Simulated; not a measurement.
# Ge4Ca2Be4, r2SCAN: a self-consistent calculation at fixed positions

Program: an electronic-structure code (development build), plane waves with its own PAW datasets. The cell is disordered. It was generated, and needn't be a real material.

## Input

Lengths are in Å, energies in eV and positions fractional. Keys for the starting density, mixing and convergence are left out.

```yaml
crystal:
  lattice:
    - [6.155124, -0.853106, -0.136088]
    - [0.681608, 4.674019, 0.565374]
    - [-0.821412, -0.067092, 5.889465]
  atoms:
    - { symbol: Ge, position: [0.218295, 0.516217, 0.694776] }
    - { symbol: Ge, position: [0.625749, 0.186294, 0.724348] }
    - { symbol: Ca, position: [0.141059, 0.964014, 0.012294] }
    - { symbol: Ca, position: [0.639459, 0.12947, 0.218017] }
    - { symbol: Be, position: [0.962582, 0.171398, 0.578025] }
    - { symbol: Be, position: [0.007288, 0.449977, 0.22008] }
    - { symbol: Ge, position: [0.480903, 0.608251, 0.415252] }
    - { symbol: Ge, position: [0.552403, 0.662229, 0.94649] }
    - { symbol: Be, position: [0.888813, 0.529819, 0.845047] }
    - { symbol: Be, position: [0.883455, 0.69755, 0.477875] }
kpoints:
  mp_grid: { grid: [3, 4, 3], shift: [0.0, 0.5, 0.5] }
magnetization:
  spin_polarized: false
scf:
  occupations: { method: cold, width: 0.0379 }
  lower_state_search: "off"
hamiltonian:
  pseudopotentials: { kind: paw }
  xc: r2scan
basis:
  ecutwfc: 500
```

## Result

- Free energy: -21224.8062 eV per cell, -2122.4806 eV per atom (its zero depends on the PAW datasets)
- Energy extrapolated to zero smearing: -21224.8060 eV per cell
- Valence electrons: 84
- k-points at the start of the run: 18
- Spin: not polarised

Electrons near each atom are the smooth valence density's integral over a sphere (radii in Å: Ge 1.40, Ca 1.40, Be 1.31). The spheres may overlap, only waves up to 11 Å⁻¹ are summed, and the values aren't ionic charges.

| Atom | Electrons |
|---|---|
| Ge 1 | 13.11 |
| Ge 2 | 12.94 |
| Ca 3 | 8.51 |
| Ca 4 | 8.65 |
| Be 5 | 1.80 |
| Be 6 | 1.68 |
| Ge 7 | 12.99 |
| Ge 8 | 13.02 |
| Be 9 | 2.00 |
| Be 10 | 1.82 |

Long-wave Fourier components of the smooth valence density, as its integral over the cell times exp(-iG·r), in electrons:

| h k l | d, Å | Re | Im |
|---|---|---|---|
| 1 0 0 | 6.137 | -25.6 | 1.42 |
| 0 0 1 | 5.850 | 2.93 | 13.3 |
| 0 1 0 | 4.738 | -12.2 | 3.97 |
| 1 0 -1 | 4.614 | -2.47 | 1.49 |
| 1 0 1 | 3.936 | 7.47 | 2.72 |
| 0 1 1 | 3.853 | 16.2 | -3.68 |
| 1 1 0 | 3.784 | 18.8 | 6.07 |
| 1 -1 0 | 3.718 | -1.97 | 15.2 |
| 0 1 -1 | 3.532 | 6.23 | 12.3 |
| 1 -1 -1 | 3.402 | 8.06 | -1.27 |
| 1 1 -1 | 3.217 | 11.2 | -10.6 |
| 1 1 1 | 3.140 | -13.1 | -13.4 |
| 2 0 0 | 3.069 | 7.33 | -27.1 |
| 1 -1 1 | 2.927 | 0.87 | -14.6 |

This state isn't known to be the ground state.
